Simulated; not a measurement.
# Ga7Cu4, PBE: a self-consistent calculation at fixed positions

Program: an electronic-structure code (development build), plane waves with its own PAW datasets. The cell is a crystal's, with a point defect. It was generated, and needn't be a real material.

## Input

Lengths are in Å, energies in eV and positions fractional. Keys for the starting density, mixing and convergence are left out.

```yaml
crystal:
  lattice:
    - [5.569883, 0.021061, 0.022805]
    - [0.021061, 5.61334, -0.019469]
    - [0.023526, -0.020085, 5.743555]
  atoms:
    - { symbol: Ga, position: [0.258252, 0.249267, 0.309477] }
    - { symbol: Ga, position: [0.7424, 0.249563, 0.310032] }
    - { symbol: Ga, position: [0.74721, 0.748283, 0.300702] }
    - { symbol: Ga, position: [0.262575, 0.23975, 0.706406] }
    - { symbol: Ga, position: [0.254147, 0.758953, 0.694668] }
    - { symbol: Ga, position: [0.759862, 0.241908, 0.715195] }
    - { symbol: Ga, position: [0.74575, 0.747145, 0.711827] }
    - { symbol: Cu, position: [0.999438, 0.995753, 0.001377] }
    - { symbol: Cu, position: [0.007671, 0.502006, 0.994576] }
    - { symbol: Cu, position: [0.502043, 0.004875, 0.005524] }
    - { symbol: Cu, position: [0.491609, 0.482247, 0.002438] }
kpoints:
  mp_grid: { grid: [3, 3, 3], shift: [0.0, 0.5, 0.5] }
magnetization:
  spin_polarized: false
scf:
  occupations: { method: fermi_dirac }
  lower_state_search: "off"
hamiltonian:
  pseudopotentials: { kind: paw }
  xc: pbe
basis:
  ecutwfc: 420
```

## Result

- Free energy: -52981.2295 eV per cell, -4816.4754 eV per atom (its zero depends on the PAW datasets)
- Energy extrapolated to zero smearing: -52981.1615 eV per cell
- Valence electrons: 167
- k-points at the start of the run: 14
- Spin: not polarised

Electrons near each atom are the smooth valence density's integral over a sphere (radii in Å: Ga 1.40, Cu 1.40). The spheres may overlap, only waves up to 11 Å⁻¹ are summed, and the values aren't ionic charges.

| Atom | Electrons |
|---|---|
| Ga 1 | 12.11 |
| Ga 2 | 12.17 |
| Ga 3 | 12.04 |
| Ga 4 | 12.26 |
| Ga 5 | 11.95 |
| Ga 6 | 12.24 |
| Ga 7 | 12.15 |
| Cu 8 | 18.62 |
| Cu 9 | 18.58 |
| Cu 10 | 18.68 |
| Cu 11 | 18.64 |

Long-wave Fourier components of the smooth valence density, as its integral over the cell times exp(-iG·r), in electrons:

| h k l | d, Å | Re | Im |
|---|---|---|---|
| 0 0 1 | 5.743 | 45.6 | 11.6 |
| 0 1 0 | 5.613 | 1.81 | -13.3 |
| 1 0 0 | 5.570 | -2.13 | 9.95 |
| 0 1 -1 | 4.029 | 8.80 | 1.23 |
| 1 0 1 | 4.015 | 10.0 | -1.37 |
| 0 1 1 | 4.000 | -9.48 | 2.33 |
| 1 0 -1 | 3.982 | -8.64 | -4.71 |
| 1 1 0 | 3.969 | -10.5 | 4.26 |
| 1 -1 0 | 3.939 | 10.2 | -2.55 |
| 1 1 1 | 3.266 | 4.10 | 13.0 |
| 1 -1 1 | 3.265 | -2.90 | -9.58 |
| 1 1 -1 | 3.264 | 0.58 | -3.79 |
| 1 -1 -1 | 3.232 | -2.03 | 8.68 |
| 0 0 2 | 2.872 | 6.81 | -1.47 |

This state isn't known to be the ground state.
